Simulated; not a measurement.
# Si2S8Cr4, a composed functional: a self-consistent calculation at fixed positions

Program: an electronic-structure code (development build), plane waves with its own PAW datasets. The cell is a known structure type with other elements put in, at an estimated volume. It was generated, and needn't be a real material.

## Input

Lengths are in Å, energies in eV and positions fractional. Keys for the starting density, mixing and convergence are left out.

```yaml
crystal:
  lattice:
    - [0.0, 4.94952916, 4.94952916]
    - [4.94952916, 0.0, 4.94952916]
    - [4.94952916, 4.94952916, 0.0]
  atoms:
    - { symbol: Si, position: [0.125, 0.125, 0.125] }
    - { symbol: Si, position: [0.875, 0.875, 0.875] }
    - { symbol: S, position: [0.2409, 0.2409, 0.2409] }
    - { symbol: S, position: [0.2227, 0.7591, 0.7591] }
    - { symbol: S, position: [0.2409, 0.2409, 0.7773] }
    - { symbol: S, position: [0.7591, 0.2227, 0.7591] }
    - { symbol: S, position: [0.7773, 0.2409, 0.2409] }
    - { symbol: S, position: [0.7591, 0.7591, 0.7591] }
    - { symbol: S, position: [0.2409, 0.7773, 0.2409] }
    - { symbol: S, position: [0.7591, 0.7591, 0.2227] }
    - { symbol: Cr, position: [0.5, 0.5, 0.5] }
    - { symbol: Cr, position: [0.0, 0.5, 0.5] }
    - { symbol: Cr, position: [0.5, 0.5, 0.0] }
    - { symbol: Cr, position: [0.5, 0.0, 0.5] }
kpoints:
  mp_grid: { grid: [3, 3, 3], shift: [0.0, 0.0, 0.0] }
magnetization:
  spin_polarized: false
scf:
  occupations: { method: cold, width: 0.0481 }
  lower_state_search: "off"
hamiltonian:
  pseudopotentials: { kind: paw }
  xc: { exchange: r2scan, correlation: pbesol }
basis:
  ecutwfc: 500
```

## Result

- Free energy: -22097.6320 eV per cell, -1578.4023 eV per atom (its zero depends on the PAW datasets)
- Energy extrapolated to zero smearing: -22097.6330 eV per cell
- Valence electrons: 112
- k-points at the start of the run: 4
- Spin: not polarised

Electrons near each atom are the smooth valence density's integral over a sphere (radii in Å: Si 1.40, S 1.32, Cr 1.40). The spheres may overlap, only waves up to 11 Å⁻¹ are summed, and the values aren't ionic charges.

| Atom | Electrons |
|---|---|
| Si 1 | 4.94 |
| Si 2 | 4.94 |
| S 3 | 5.65 |
| S 4 | 5.65 |
| S 5 | 5.65 |
| S 6 | 5.65 |
| S 7 | 5.65 |
| S 8 | 5.65 |
| S 9 | 5.65 |
| S 10 | 5.65 |
| Cr 11 | 12.98 |
| Cr 12 | 12.98 |
| Cr 13 | 12.98 |
| Cr 14 | 12.98 |

Long-wave Fourier components of the smooth valence density, as its integral over the cell times exp(-iG·r), in electrons:

| h k l | d, Å | Re | Im |
|---|---|---|---|
| 0 0 1 | 5.715 | -17.3 | 0.00 |
| 0 1 0 | 5.715 | -17.3 | 0.00 |
| 1 0 0 | 5.715 | -17.3 | 0.00 |
| 1 1 1 | 5.715 | 17.3 | 0.00 |
| 0 1 -1 | 3.500 | 2.97 | 0.00 |
| 1 0 -1 | 3.500 | 2.97 | 0.00 |
| 1 1 2 | 3.500 | -2.97 | 0.00 |
| 1 2 1 | 3.500 | -2.97 | 0.00 |
| 1 -1 0 | 3.500 | 2.97 | 0.00 |
| 2 1 1 | 3.500 | -2.97 | 0.00 |
| 0 1 2 | 2.985 | -20.7 | 0.00 |
| 0 2 1 | 2.985 | -20.7 | 0.00 |
| 1 0 2 | 2.985 | -20.7 | 0.00 |
| 1 1 -1 | 2.985 | 20.7 | 0.00 |

This state isn't known to be the ground state.
